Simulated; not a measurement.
# AgPr, PBE0: a self-consistent calculation at fixed positions

Program: an electronic-structure code (development build), plane waves with its own PAW datasets. The cell is a known structure type with other elements put in, at an estimated volume. It was generated, and needn't be a real material.

## Input

Lengths are in Å, energies in eV and positions fractional. Keys for the starting density, mixing and convergence are left out.

```yaml
crystal:
  lattice:
    - [3.736526, 0.0, 0.0]
    - [0.0, 3.736526, 0.0]
    - [0.0, 0.0, 3.736526]
  atoms:
    - { symbol: Ag, position: [0.0, 0.0, 0.0] }
    - { symbol: Pr, position: [0.5, 0.5, 0.5] }
kpoints:
  mp_grid: { grid: [3, 3, 3], shift: [0, 0, 0] }
magnetization:
  spin_polarized: false
scf:
  occupations: { method: fermi_dirac }
hamiltonian:
  pseudopotentials: { kind: paw }
  xc: pbe0
basis:
  ecutwfc: 420
```

## Result

The hybrid ran on the mesh above. Its free energy and density were then corrected to a 5×5×5 mesh, by adding the change that a PBE run showed between the two meshes.

- Free energy: -14528.3490 eV per cell, -7264.1745 eV per atom (its zero depends on the PAW datasets)
- Valence electrons: 32
- Spin: not polarised

Electrons near each atom are the smooth valence density's integral over a sphere (radii in Å: Ag 1.40, Pr 1.40). The spheres may overlap, only waves up to 11 Å⁻¹ are summed, and the values aren't ionic charges.

| Atom | Electrons |
|---|---|
| Ag 1 | 18.12 |
| Pr 2 | 10.35 |

Long-wave Fourier components of the smooth valence density, as its integral over the cell times exp(-iG·r), in electrons:

| h k l | d, Å | Re | Im |
|---|---|---|---|
| 0 0 1 | 3.736 | 7.30 | 0.00 |
| 0 1 0 | 3.736 | 7.30 | 0.00 |
| 1 0 0 | 3.736 | 7.30 | 0.00 |
| 0 1 1 | 2.642 | 15.9 | 0.00 |
| 0 1 -1 | 2.642 | 15.9 | 0.00 |
| 1 0 1 | 2.642 | 15.9 | 0.00 |
| 1 0 -1 | 2.642 | 15.9 | 0.00 |
| 1 1 0 | 2.642 | 15.9 | 0.00 |
| 1 -1 0 | 2.642 | 15.9 | 0.00 |
| 1 1 1 | 2.157 | 6.09 | 0.00 |
| 1 1 -1 | 2.157 | 6.09 | 0.00 |
| 1 -1 1 | 2.157 | 6.09 | 0.00 |
| 1 -1 -1 | 2.157 | 6.03 | 0.00 |
| 0 0 2 | 1.868 | 9.44 | 0.00 |

A later search on this cell and these settings reached a state 169 meV per atom lower, so the state above isn't the ground state.
